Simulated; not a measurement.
# O4Cl2Cd2Bi2, r2SCAN: a self-consistent calculation at fixed positions

Program: an electronic-structure code (development build), plane waves with its own PAW datasets. The cell is strained, with displaced atoms. It was generated, and needn't be a real material.

## Input

Lengths are in Å, energies in eV and positions fractional. Keys for the starting density, mixing and convergence are left out.

```yaml
crystal:
  lattice:
    - [7.293526, 0.210101, 0.270774]
    - [0.114626, 4.14992, 0.061053]
    - [-0.952223, 0.054029, 5.819906]
  atoms:
    - { symbol: O, position: [0.860939, 0.260174, 0.499486] }
    - { symbol: O, position: [0.141407, 0.744665, 0.491408] }
    - { symbol: O, position: [0.402011, 0.259393, 0.556105] }
    - { symbol: O, position: [0.594857, 0.737951, 0.453399] }
    - { symbol: Cl, position: [0.824246, 0.745564, 0.031299] }
    - { symbol: Cl, position: [0.18699, 0.229494, 0.976326] }
    - { symbol: Cd, position: [0.924052, 0.741969, 0.661674] }
    - { symbol: Cd, position: [0.09578, 0.237912, 0.328149] }
    - { symbol: Bi, position: [0.60663, 0.248852, 0.315184] }
    - { symbol: Bi, position: [0.416184, 0.747882, 0.689687] }
kpoints:
  mp_grid: { grid: [3, 4, 3], shift: [0.5, 0.5, 0.5] }
magnetization:
  spin_polarized: false
scf:
  occupations: { method: fermi_dirac }
  lower_state_search: "off"
hamiltonian:
  pseudopotentials: { kind: paw }
  xc: r2scan
basis:
  ecutwfc: 500
```

## Result

- Free energy: -45801.9967 eV per cell, -4580.1997 eV per atom (its zero depends on the PAW datasets)
- Energy extrapolated to zero smearing: -45801.9967 eV per cell
- Valence electrons: 108
- k-points at the start of the run: 18
- Spin: not polarised

Electrons near each atom are the smooth valence density's integral over a sphere (radii in Å: O 0.95, Cl 1.28, Cd 1.40, Bi 1.40). The spheres may overlap, only waves up to 11 Å⁻¹ are summed, and the values aren't ionic charges.

| Atom | Electrons |
|---|---|
| O 1 | 5.76 |
| O 2 | 5.74 |
| O 3 | 5.75 |
| O 4 | 5.80 |
| Cl 5 | 6.28 |
| Cl 6 | 6.34 |
| Cd 7 | 18.91 |
| Cd 8 | 18.90 |
| Bi 9 | 12.90 |
| Bi 10 | 12.92 |

Long-wave Fourier components of the smooth valence density, as its integral over the cell times exp(-iG·r), in electrons:

| h k l | d, Å | Re | Im |
|---|---|---|---|
| 1 0 0 | 7.232 | 13.2 | -0.80 |
| 0 0 1 | 5.850 | -37.3 | -0.70 |
| 1 0 -1 | 4.856 | -1.46 | 0.69 |
| 1 0 1 | 4.292 | -1.85 | -1.35 |
| 0 1 0 | 4.144 | -0.38 | 0.06 |
| 1 1 0 | 3.692 | -10.2 | -1.26 |
| 2 0 0 | 3.616 | 16.6 | -2.21 |
| 1 -1 0 | 3.506 | 11.3 | -2.06 |
| 0 1 1 | 3.425 | -35.4 | -2.30 |
| 0 1 -1 | 3.340 | 37.7 | 0.98 |
| 2 0 -1 | 3.265 | 22.7 | -3.71 |
| 1 1 -1 | 3.181 | 4.36 | 0.07 |
| 1 -1 -1 | 3.124 | -4.18 | 2.22 |
| 1 1 1 | 3.066 | -15.2 | -1.30 |

This state isn't known to be the ground state.
